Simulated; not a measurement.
# Se4N4C4Ca2, LDA: a self-consistent calculation at fixed positions

Program: an electronic-structure code (development build), plane waves with its own PAW datasets. The cell is a slab in vacuum. It was generated, and needn't be a real material.

## Input

Lengths are in Å, energies in eV and positions fractional. Keys for the starting density, mixing and convergence are left out.

```yaml
crystal:
  lattice:
    - [5.98119, 0.0, 0.0]
    - [-0.035692, -8.167675, 0.0]
    - [0.0, 0.0, 20.37669911]
  atoms:
    - { symbol: Se, position: [0.107526, 0.321087, 0.61994279] }
    - { symbol: Se, position: [0.28709, 0.175243, 0.45651921] }
    - { symbol: Se, position: [0.349159, 0.675284, 0.427278] }
    - { symbol: Se, position: [0.17919, 0.820213, 0.58554981] }
    - { symbol: "N", position: [0.939782, 0.550307, 0.48076186] }
    - { symbol: "N", position: [0.780917, 0.9508, 0.44863201] }
    - { symbol: "N", position: [0.521937, 0.444392, 0.56481099] }
    - { symbol: "N", position: [0.680314, 0.046648, 0.5951159] }
    - { symbol: C, position: [0.11559, 0.600141, 0.45590957] }
    - { symbol: C, position: [0.788679, 0.899785, 0.39303029] }
    - { symbol: C, position: [0.352876, 0.389659, 0.58740492] }
    - { symbol: C, position: [0.28553, 0.100101, 0.38005722] }
    - { symbol: Ca, position: [0.785668, 0.245802, 0.49902244] }
    - { symbol: Ca, position: [0.677785, 0.744471, 0.54594078] }
kpoints:
  mp_grid: { grid: [3, 3, 1], shift: [0.5, 0.5, 0.0] }
magnetization:
  spin_polarized: false
scf:
  occupations: { method: fermi_dirac }
hamiltonian:
  pseudopotentials: { kind: paw }
  xc: lda
basis:
  ecutwfc: 420
efield:
  axis: 3
  dipole_correction: true
  amplitude: 0.184
```

## Result

- Free energy: -27533.3758 eV per cell, -1966.6697 eV per atom (its zero depends on the PAW datasets)
- Energy extrapolated to zero smearing: -27533.1546 eV per cell
- Valence electrons: 120
- k-points at the start of the run: 5
- Spin: not polarised

Electrons near each atom are the smooth valence density's integral over a sphere (radii in Å: Se 1.40, N 1.02, C 1.06, Ca 1.40). The spheres may overlap, only waves up to 11 Å⁻¹ are summed, and the values aren't ionic charges.

| Atom | Electrons |
|---|---|
| Se 1 | 15.33 |
| Se 2 | 15.39 |
| Se 3 | 15.48 |
| Se 4 | 14.61 |
| N 5 | 5.16 |
| N 6 | 5.22 |
| N 7 | 5.25 |
| N 8 | 4.18 |
| C 9 | 4.75 |
| C 10 | 4.26 |
| C 11 | 4.75 |
| C 12 | 3.51 |
| Ca 13 | 8.33 |
| Ca 14 | 8.32 |

Long-wave Fourier components of the smooth valence density, as its integral over the cell times exp(-iG·r), in electrons:

| h k l | d, Å | Re | Im |
|---|---|---|---|
| 0 0 1 | 20.377 | -105 | 8.72 |
| 0 0 2 | 10.188 | 67.3 | -11.5 |
| 0 1 0 | 8.168 | 0.36 | 0.03 |
| 0 1 1 | 7.581 | 5.91 | -5.88 |
| 0 1 -1 | 7.581 | -5.88 | 3.55 |
| 0 0 3 | 6.792 | -22.7 | 5.81 |
| 0 1 2 | 6.373 | -8.12 | 9.35 |
| 0 1 -2 | 6.373 | 6.27 | -3.28 |
| 1 0 0 | 5.981 | 3.21 | -26.1 |
| 1 0 1 | 5.739 | 0.22 | 29.4 |
| 1 0 -1 | 5.739 | -2.83 | 11.9 |
| 0 1 3 | 5.222 | 4.28 | -6.47 |
| 0 1 -3 | 5.222 | -0.41 | 1.63 |
| 1 0 2 | 5.158 | -2.96 | -19.5 |

This state isn't known to be the ground state.
